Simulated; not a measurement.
# HfLi2F6, PBE: a self-consistent calculation at fixed positions

Program: an electronic-structure code (development build), plane waves with its own PAW datasets. The cell is strained, with displaced atoms. It was generated, and needn't be a real material.

## Input

Lengths are in Å, energies in eV and positions fractional. Keys for the starting density, mixing and convergence are left out.

```yaml
crystal:
  lattice:
    - [2.55544, 4.299396, 0.019937]
    - [-2.509545, 4.272898, 0.060778]
    - [-0.038132, 0.043511, 4.489931]
  atoms:
    - { symbol: Hf, position: [0.986927, 0.01417, 0.014461] }
    - { symbol: Li, position: [0.340252, 0.328028, 0.507376] }
    - { symbol: Li, position: [0.670142, 0.668184, 0.497841] }
    - { symbol: F, position: [0.022471, 0.314344, 0.240384] }
    - { symbol: F, position: [0.667302, 0.001441, 0.238969] }
    - { symbol: F, position: [0.343916, 0.667517, 0.253011] }
    - { symbol: F, position: [0.681192, 0.332868, 0.719002] }
    - { symbol: F, position: [0.304728, 0.99447, 0.734108] }
    - { symbol: F, position: [0.013688, 0.684524, 0.736049] }
kpoints:
  mp_grid: { grid: [4, 4, 4], shift: [0.0, 0.5, 0.0] }
magnetization:
  spin_polarized: false
scf:
  occupations: { method: fermi_dirac, width: 0.0292 }
hamiltonian:
  pseudopotentials: { kind: paw }
  xc: pbe
basis:
  ecutwfc: 420
```

## Result

- Free energy: -20994.7396 eV per cell, -2332.7488 eV per atom (its zero depends on the PAW datasets)
- Energy extrapolated to zero smearing: -20994.7396 eV per cell
- Valence electrons: 74
- k-points at the start of the run: 32
- Spin: not polarised

Electrons near each atom are the smooth valence density's integral over a sphere (radii in Å: Hf 1.40, Li 1.40, F 0.96). The spheres may overlap, only waves up to 11 Å⁻¹ are summed, and the values aren't ionic charges.

| Atom | Electrons |
|---|---|
| Hf 1 | 24.69 |
| Li 2 | 3.49 |
| Li 3 | 3.54 |
| F 4 | 6.80 |
| F 5 | 6.80 |
| F 6 | 6.75 |
| F 7 | 6.77 |
| F 8 | 6.78 |
| F 9 | 6.76 |

Long-wave Fourier components of the smooth valence density, as its integral over the cell times exp(-iG·r), in electrons:

| h k l | d, Å | Re | Im |
|---|---|---|---|
| 0 0 1 | 4.489 | 14.7 | -1.89 |
| 1 0 0 | 4.381 | 19.5 | 0.30 |
| 0 1 0 | 4.340 | 19.8 | -1.66 |
| 1 1 0 | 4.285 | 20.7 | -1.04 |
| 0 1 1 | 3.158 | 19.1 | -3.14 |
| 1 0 -1 | 3.143 | 19.6 | 1.22 |
| 1 1 1 | 3.130 | 18.4 | 0.45 |
| 1 0 1 | 3.128 | 20.2 | 1.47 |
| 0 1 -1 | 3.083 | 20.6 | 0.15 |
| 1 1 -1 | 3.070 | 18.0 | -0.33 |
| 1 -1 0 | 2.532 | 5.51 | 2.98 |
| 2 1 0 | 2.500 | 3.16 | 1.46 |
| 1 2 0 | 2.477 | 3.38 | -0.81 |
| 0 0 2 | 2.244 | -9.59 | -7.00 |

This state isn't known to be the ground state.
